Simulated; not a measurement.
# FeSb, PBEsol: a self-consistent calculation at fixed positions

Program: an electronic-structure code (development build), plane waves with its own PAW datasets. The cell is a known structure type with other elements put in, at an estimated volume. It was generated, and needn't be a real material.

## Input

Lengths are in Å, energies in eV and positions fractional. Keys for the starting density, mixing and convergence are left out.

```yaml
crystal:
  lattice:
    - [0.0, 2.97588857, 2.97588857]
    - [2.97588857, 0.0, 2.97588857]
    - [2.97588857, 2.97588857, 0.0]
  atoms:
    - { symbol: Fe, position: [0.75, 0.75, 0.75], spin: 4, spin_axis: [1.0, 0.0, 0.0] }
    - { symbol: Sb, position: [0.0, 0.0, 0.0] }
kpoints:
  mp_grid: { grid: [5, 5, 5], shift: [0.0, 0.0, 0.0] }
magnetization:
  noncollinear: true
  spin_orbit: false
  spin_spiral: { q: [0.0, 0.0, 0.5] }
scf:
  occupations: { method: fermi_dirac }
hamiltonian:
  pseudopotentials: { kind: paw }
  xc: pbesol
basis:
  ecutwfc: 420
```

## Result

- Free energy: -10855.4427 eV per cell, -5427.7214 eV per atom (its zero depends on the PAW datasets)
- Energy extrapolated to zero smearing: -10855.3912 eV per cell
- Valence electrons: 31
- k-points at the start of the run: 19
- Spin: spinor wavefunctions

Electrons near each atom are the smooth valence density's integral over a sphere (radii in Å: Fe 1.40, Sb 1.40). The spheres may overlap, only waves up to 11 Å⁻¹ are summed, and the values aren't ionic charges. The spin moments are the program's own, under a smooth weight round each atom that overlaps its neighbours', so an atom can show some of a neighbour's spin and they needn't add up to the total. Each is in the spiral's frame at its atom.

| Atom | Electrons | Spin moment (x, y, z), μB |
|---|---|---|
| Fe 1 | 15.44 | 2.52, 0.00, 0.00 |
| Sb 2 | 13.25 | -0.01, 0.01, 0.00 |

Long-wave Fourier components of the smooth valence density, as the integral over the cell of the density times exp(-iG·r), in electrons:

| h k l | d, Å | Re | Im |
|---|---|---|---|
| 0 0 1 | 3.436 | 9.80 | 12.2 |
| 0 1 0 | 3.436 | 9.83 | 12.2 |
| 1 0 0 | 3.436 | 9.83 | 12.2 |
| 1 1 1 | 3.436 | 9.83 | -12.2 |
| 0 1 1 | 2.976 | -2.51 | 0.00 |
| 1 0 1 | 2.976 | -2.51 | 0.00 |
| 1 1 0 | 2.976 | -2.51 | 0.00 |
| 1 2 1 | 2.104 | 15.1 | 0.00 |
| 2 1 1 | 2.104 | 15.1 | 0.00 |
| 0 1 -1 | 2.104 | 15.0 | 0.00 |
| 1 0 -1 | 2.104 | 15.0 | 0.00 |
| 1 1 2 | 2.104 | 15.0 | 0.00 |
| 1 -1 0 | 2.104 | 15.1 | 0.00 |
| 0 1 2 | 1.794 | 5.04 | -7.47 |

This state isn't known to be the ground state.
